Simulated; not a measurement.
# BRh3Dy, PBE: a self-consistent calculation at fixed positions

Program: an electronic-structure code (development build), plane waves with its own PAW datasets. The cell is strained, with displaced atoms. It was generated, and needn't be a real material.

## Input

Lengths are in Å, energies in eV and positions fractional. Keys for the starting density, mixing and convergence are left out.

```yaml
crystal:
  lattice:
    - [4.188881, -0.018487, 0.004294]
    - [-0.018487, 4.230948, -0.03017]
    - [0.004294, -0.03017, 4.220752]
  atoms:
    - { symbol: B, position: [0.508303, 0.510609, 0.532559] }
    - { symbol: Rh, position: [0.986489, 0.542409, 0.560817] }
    - { symbol: Rh, position: [0.480661, 0.07346, 0.494137] }
    - { symbol: Rh, position: [0.505665, 0.482129, 0.973016] }
    - { symbol: Dy, position: [0.970572, 0.989468, 0.00014] }
kpoints:
  mp_grid: { grid: [4, 4, 4], shift: [0.0, 0.5, 0.5] }
magnetization:
  spin_polarized: true
scf:
  occupations: { method: fermi_dirac }
hamiltonian:
  pseudopotentials: { kind: paw }
  xc: pbe
basis:
  ecutwfc: 420
```

## Result

- Free energy: -29972.1211 eV per cell, -5994.4242 eV per atom (its zero depends on the PAW datasets)
- Energy extrapolated to zero smearing: -29971.9885 eV per cell
- Valence electrons: 74
- k-points at the start of the run: 32
- Spin: collinear
- Total spin moment of the cell: about 5.1 μB

Electrons near each atom are the smooth valence density's integral over a sphere (radii in Å: B 1.15, Rh 1.40, Dy 1.40). The spheres may overlap, only waves up to 11 Å⁻¹ are summed, and the values aren't ionic charges. The spin moments are the program's own, from other spheres that don't overlap.

| Atom | Electrons | Spin moment, μB |
|---|---|---|
| B 1 | 3.78 | 0.00 |
| Rh 2 | 16.53 | 0.08 |
| Rh 3 | 16.57 | 0.06 |
| Rh 4 | 16.61 | 0.06 |
| Dy 5 | 17.94 | 4.83 |

Long-wave Fourier components of the smooth valence density, as its integral over the cell times exp(-iG·r), in electrons:

| h k l | d, Å | Re | Im |
|---|---|---|---|
| 0 1 0 | 4.231 | -0.87 | -2.80 |
| 0 0 1 | 4.220 | 0.84 | 7.18 |
| 1 0 0 | 4.189 | -0.18 | 2.93 |
| 0 1 -1 | 3.009 | 4.43 | 8.12 |
| 1 -1 0 | 2.990 | 5.40 | -9.72 |
| 1 0 1 | 2.976 | 3.32 | 5.27 |
| 1 0 -1 | 2.970 | 4.25 | 0.80 |
| 0 1 1 | 2.967 | 2.28 | -4.53 |
| 1 1 0 | 2.964 | 3.51 | 9.25 |
| 1 -1 1 | 2.453 | 34.2 | 6.56 |
| 1 1 -1 | 2.435 | 34.5 | 0.18 |
| 1 -1 -1 | 2.426 | 31.5 | 8.66 |
| 1 1 1 | 2.416 | 33.1 | -2.20 |
| 0 2 0 | 2.115 | 27.2 | -6.74 |

This state isn't known to be the ground state. An open f shell has many self-consistent states, and a run often ends in a higher one.
